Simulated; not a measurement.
# PtOsF6, a composed functional: a self-consistent calculation at fixed positions

Program: an electronic-structure code (development build), plane waves with its own PAW datasets. The cell is a crystal's, with a point defect. It was generated, and needn't be a real material.

## Input

Lengths are in Å, energies in eV and positions fractional. Keys for the starting density, mixing and convergence are left out.

```yaml
crystal:
  lattice:
    - [5.093479, 0.001509, 0.000998]
    - [-2.545433, 4.409823, -0.000145]
    - [4.8e-05, -2.940005, 4.68992]
  atoms:
    - { symbol: Pt, position: [0.996252, 0.023486, 0.010085] }
    - { symbol: Os, position: [0.506625, 0.024584, 0.504491] }
    - { symbol: F, position: [0.23475, 0.882088, 0.767049] }
    - { symbol: F, position: [0.887432, 0.123412, 0.762507] }
    - { symbol: F, position: [0.652554, 0.530756, 0.750972] }
    - { symbol: F, position: [0.758253, 0.118599, 0.255761] }
    - { symbol: F, position: [0.130512, 0.897884, 0.268974] }
    - { symbol: F, position: [0.35672, 0.501809, 0.272785] }
kpoints:
  mp_grid: { grid: [4, 5, 4], shift: [0.5, 0.5, 0.5] }
magnetization:
  spin_polarized: false
scf:
  occupations: { method: gaussian, width: 0.0463 }
  lower_state_search: "off"
hamiltonian:
  pseudopotentials: { kind: paw }
  xc:
    exchange: { pbe: { weight: 1.0, kappa: 0.484, mu: 0.1516 } }
    correlation: { pbe: { weight: 1.0, beta: 0.0571 } }
basis:
  ecutwfc: 420
```

## Result

- Free energy: -28489.5916 eV per cell, -3561.1989 eV per atom (its zero depends on the PAW datasets)
- Energy extrapolated to zero smearing: -28489.5916 eV per cell
- Valence electrons: 76
- k-points at the start of the run: 40
- Spin: not polarised

Electrons near each atom are the smooth valence density's integral over a sphere (radii in Å: Pt 1.40, Os 1.40, F 0.96). The spheres may overlap, only waves up to 11 Å⁻¹ are summed, and the values aren't ionic charges.

| Atom | Electrons |
|---|---|
| Pt 1 | 17.90 |
| Os 2 | 15.10 |
| F 3 | 6.72 |
| F 4 | 6.80 |
| F 5 | 6.78 |
| F 6 | 6.83 |
| F 7 | 6.74 |
| F 8 | 6.76 |

Long-wave Fourier components of the smooth valence density, as its integral over the cell times exp(-iG·r), in electrons:

| h k l | d, Å | Re | Im |
|---|---|---|---|
| 0 0 1 | 4.690 | 1.15 | -0.47 |
| 1 0 0 | 4.210 | 4.26 | 0.51 |
| 0 1 -1 | 4.208 | 4.27 | 0.60 |
| 1 -1 0 | 4.208 | 3.50 | 1.39 |
| 0 1 0 | 3.737 | 28.9 | -2.89 |
| 1 0 -1 | 3.737 | 29.4 | 0.63 |
| 1 -1 1 | 3.737 | 28.6 | 2.84 |
| 1 0 1 | 2.751 | 13.4 | 0.45 |
| 0 1 -2 | 2.750 | 13.6 | -2.51 |
| 1 -1 -1 | 2.750 | 11.6 | 2.56 |
| 1 1 -1 | 2.547 | 1.75 | -1.92 |
| 2 -1 0 | 2.547 | 4.19 | 2.28 |
| 1 -2 1 | 2.546 | 3.25 | 3.57 |
| 0 1 1 | 2.373 | 1.01 | -1.02 |

This state isn't known to be the ground state.
